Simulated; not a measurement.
# TeK2Cl6, PBE with spin-orbit coupling: a self-consistent calculation at fixed positions

Program: an electronic-structure code (development build), plane waves with its own PAW datasets. The cell is strained, with displaced atoms. It was generated, and needn't be a real material.

## Input

Lengths are in Å, energies in eV and positions fractional. Keys for the starting density, mixing and convergence are left out.

```yaml
crystal:
  lattice:
    - [0.088309, 7.075011, 1.8e-05]
    - [6.840823, 0.088309, 0.095328]
    - [3.397159, 3.581648, -4.988491]
  atoms:
    - { symbol: Te, position: [0.958122, 0.95845, 0.048525] }
    - { symbol: K, position: [0.228461, 0.715593, 0.513694] }
    - { symbol: K, position: [0.736091, 0.203644, 0.525564] }
    - { symbol: Cl, position: [0.288735, 0.279668, 0.461944] }
    - { symbol: Cl, position: [0.768361, 0.740951, 0.502803] }
    - { symbol: Cl, position: [0.262616, 0.255817, 0.026794] }
    - { symbol: Cl, position: [0.259633, 0.786092, 0.956324] }
    - { symbol: Cl, position: [0.727211, 0.77868, 0.001409] }
    - { symbol: Cl, position: [0.735031, 0.249685, 0.04453] }
kpoints:
  mp_grid: { grid: [3, 3, 4], shift: [0.0, 0.5, 0.5] }
magnetization:
  noncollinear: true
  spin_orbit: true
scf:
  occupations: { method: fermi_dirac, width: 0.0522 }
hamiltonian:
  pseudopotentials: { kind: paw_fr }
  xc: pbe
basis:
  ecutwfc: 420
```

## Result

- Free energy: -16544.8139 eV per cell, -1838.3127 eV per atom (its zero depends on the PAW datasets)
- Energy extrapolated to zero smearing: -16544.8139 eV per cell
- Valence electrons: 76
- k-points at the start of the run: 18
- Spin: spinor wavefunctions, with every site's spin moment under 0.01 μB

Electrons near each atom are the smooth valence density's integral over a sphere (radii in Å: Te 1.40, K 1.40, Cl 1.28). The spheres may overlap, only waves up to 11 Å⁻¹ are summed, and the values aren't ionic charges.

| Atom | Electrons |
|---|---|
| Te 1 | 14.09 |
| K 2 | 7.79 |
| K 3 | 7.80 |
| Cl 4 | 6.17 |
| Cl 5 | 6.28 |
| Cl 6 | 6.16 |
| Cl 7 | 6.27 |
| Cl 8 | 6.28 |
| Cl 9 | 6.22 |

Long-wave Fourier components of the smooth valence density, as its integral over the cell times exp(-iG·r), in electrons:

| h k l | d, Å | Re | Im |
|---|---|---|---|
| 1 0 1 | 5.789 | 11.7 | -0.26 |
| 1 0 0 | 5.787 | 10.2 | 3.16 |
| 0 1 0 | 5.730 | 14.0 | 2.89 |
| 0 1 1 | 5.586 | 11.0 | -0.39 |
| 0 0 1 | 5.035 | 8.94 | -4.32 |
| 1 1 1 | 4.980 | 9.79 | -1.37 |
| 1 -1 0 | 4.855 | 9.48 | 0.85 |
| 1 1 0 | 3.575 | 11.4 | 11.4 |
| 2 0 1 | 3.537 | 13.0 | 1.31 |
| 1 -1 1 | 3.530 | 12.7 | -6.68 |
| 1 1 2 | 3.506 | 12.8 | 1.98 |
| 1 -1 -1 | 3.461 | 12.8 | 5.58 |
| 0 2 1 | 3.419 | 12.6 | 10.6 |
| 0 1 -1 | 3.046 | 12.7 | 4.09 |

This state isn't known to be the ground state.
